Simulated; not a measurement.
# Pb2Au4Zr2S8, r2SCAN: a self-consistent calculation at fixed positions

Program: an electronic-structure code (development build), plane waves with its own PAW datasets. The cell is a known structure type with other elements put in, at an estimated volume, with no exact symmetry. It was generated, and needn't be a real material.

## Input

Lengths are in Å, energies in eV and positions fractional. Keys for the starting density, mixing and convergence are left out.

```yaml
crystal:
  lattice:
    - [0.02414266, 7.97524612, -0.23823489]
    - [7.78405258, -3.96491018, 0.22129867]
    - [2.14361924, 0.19152979, -5.87014509]
  atoms:
    - { symbol: Pb, position: [0.615243, 0.00095, 0.747898] }
    - { symbol: Pb, position: [0.377334, 0.992952, 0.258007] }
    - { symbol: Au, position: [0.627806, 0.502073, 0.759491] }
    - { symbol: Au, position: [0.122011, 0.496412, 0.735883] }
    - { symbol: Au, position: [0.376837, 0.508689, 0.227011] }
    - { symbol: Au, position: [0.869181, 0.494999, 0.274957] }
    - { symbol: Zr, position: [0.124805, 0.998919, 0.744447] }
    - { symbol: Zr, position: [0.883544, 0.997837, 0.243243] }
    - { symbol: S, position: [0.213819, 0.195893, 0.00274] }
    - { symbol: S, position: [0.996799, 0.811937, 0.496325] }
    - { symbol: S, position: [0.803573, 0.802935, 0.014733] }
    - { symbol: S, position: [0.990515, 0.200021, 0.505026] }
    - { symbol: S, position: [0.449208, 0.217147, 0.531037] }
    - { symbol: S, position: [0.230243, 0.788838, 0.975676] }
    - { symbol: S, position: [0.5633, 0.787588, 0.465183] }
    - { symbol: S, position: [0.757839, 0.213113, 0.042371] }
kpoints:
  mp_grid: { grid: [3, 3, 3], shift: [0.0, 0.5, 0.5] }
magnetization:
  spin_polarized: false
scf:
  occupations: { method: fermi_dirac }
  lower_state_search: "off"
hamiltonian:
  pseudopotentials: { kind: paw }
  xc: r2scan
basis:
  ecutwfc: 500
```

## Result

- Free energy: -92137.7419 eV per cell, -5758.6089 eV per atom (its zero depends on the PAW datasets)
- Energy extrapolated to zero smearing: -92137.6833 eV per cell
- Valence electrons: 176
- k-points at the start of the run: 14
- Spin: not polarised

Electrons near each atom are the smooth valence density's integral over a sphere (radii in Å: Pb 1.40, Au 1.40, Zr 1.40, S 1.32). The spheres may overlap, only waves up to 11 Å⁻¹ are summed, and the values aren't ionic charges.

| Atom | Electrons |
|---|---|
| Pb 1 | 11.93 |
| Pb 2 | 11.96 |
| Au 3 | 17.51 |
| Au 4 | 17.50 |
| Au 5 | 17.51 |
| Au 6 | 17.51 |
| Zr 7 | 10.11 |
| Zr 8 | 10.18 |
| S 9 | 5.39 |
| S 10 | 5.45 |
| S 11 | 5.44 |
| S 12 | 5.34 |
| S 13 | 5.33 |
| S 14 | 5.31 |
| S 15 | 5.34 |
| S 16 | 5.27 |

Long-wave Fourier components of the smooth valence density, as its integral over the cell times exp(-iG·r), in electrons:

| h k l | d, Å | Re | Im |
|---|---|---|---|
| 0 1 0 | 7.358 | -12.4 | 0.72 |
| 1 -1 0 | 7.048 | 1.50 | -0.96 |
| 1 0 0 | 6.960 | 1.33 | 0.90 |
| 0 0 1 | 5.890 | -1.35 | -0.86 |
| 0 1 1 | 5.588 | 1.78 | -0.12 |
| 1 0 1 | 5.049 | -1.36 | -1.66 |
| 1 -1 -1 | 4.771 | 1.48 | 1.51 |
| 1 -1 1 | 4.304 | 2.33 | 1.19 |
| 1 -2 0 | 4.205 | -1.77 | -3.12 |
| 1 1 0 | 4.149 | -1.92 | -2.08 |
| 1 0 -1 | 4.092 | -2.05 | -1.97 |
| 1 1 1 | 4.035 | 3.67 | -0.23 |
| 0 1 -1 | 3.998 | -1.39 | 0.95 |
| 2 -1 0 | 3.982 | 1.31 | 0.07 |

This state isn't known to be the ground state.
